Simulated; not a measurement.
# Br2Fe4, a composed functional: a self-consistent calculation at fixed positions

Program: an electronic-structure code (development build), plane waves with its own PAW datasets. The cell is a known structure type with other elements put in, then strained and with its atoms displaced. It was generated, and needn't be a real material.

## Input

Lengths are in Å, energies in eV and positions fractional. Keys for the starting density, mixing and convergence are left out.

```yaml
crystal:
  lattice:
    - [0.027665, 3.884273, 3.893458]
    - [3.835585, 0.01673, 3.904393]
    - [3.834576, 3.894199, 0.017739]
  atoms:
    - { symbol: Br, position: [0.953789, 0.00769, 0.991601] }
    - { symbol: Br, position: [0.359486, 0.186827, 0.203135] }
    - { symbol: Fe, position: [0.564925, 0.581897, 0.62923] }
    - { symbol: Fe, position: [0.057242, 0.607828, 0.677823] }
    - { symbol: Fe, position: [0.627183, 0.579945, 0.089291] }
    - { symbol: Fe, position: [0.625204, 0.141544, 0.629765] }
kpoints:
  mp_grid: { grid: [4, 4, 4], shift: [0.0, 0.5, 0.0] }
magnetization:
  spin_polarized: false
scf:
  occupations: { method: gaussian, width: 0.0584 }
  lower_state_search: "off"
hamiltonian:
  pseudopotentials: { kind: paw }
  xc: { exchange: rpw86, correlation: lyp }
basis:
  ecutwfc: 420
```

## Result

- Free energy: -23651.7745 eV per cell, -3941.9624 eV per atom (its zero depends on the PAW datasets)
- Energy extrapolated to zero smearing: -23651.7542 eV per cell
- Valence electrons: 78
- k-points at the start of the run: 32
- Spin: not polarised

Electrons near each atom are the smooth valence density's integral over a sphere (radii in Å: Br 1.40, Fe 1.40). The spheres may overlap, only waves up to 11 Å⁻¹ are summed, and the values aren't ionic charges.

| Atom | Electrons |
|---|---|
| Br 1 | 6.02 |
| Br 2 | 6.04 |
| Fe 3 | 15.38 |
| Fe 4 | 15.32 |
| Fe 5 | 15.34 |
| Fe 6 | 15.37 |

Long-wave Fourier components of the smooth valence density, as its integral over the cell times exp(-iG·r), in electrons:

| h k l | d, Å | Re | Im |
|---|---|---|---|
| 1 1 1 | 4.485 | -15.6 | -13.1 |
| 0 1 0 | 4.460 | -19.3 | 6.63 |
| 0 0 1 | 4.458 | -7.08 | 20.5 |
| 1 0 0 | 4.442 | -17.1 | 17.6 |
| 1 1 0 | 3.890 | 6.09 | 3.31 |
| 1 0 1 | 3.881 | 0.24 | 3.32 |
| 0 1 1 | 3.821 | -3.36 | -3.50 |
| 2 1 1 | 2.750 | 9.73 | -12.2 |
| 0 1 -1 | 2.745 | 3.39 | 8.11 |
| 1 2 1 | 2.736 | 5.36 | 6.53 |
| 1 1 2 | 2.732 | 8.94 | -14.9 |
| 1 0 -1 | 2.716 | 6.03 | -1.66 |
| 1 -1 0 | 2.713 | 3.52 | -7.87 |
| 2 2 1 | 2.349 | 14.4 | -4.66 |

This state isn't known to be the ground state.
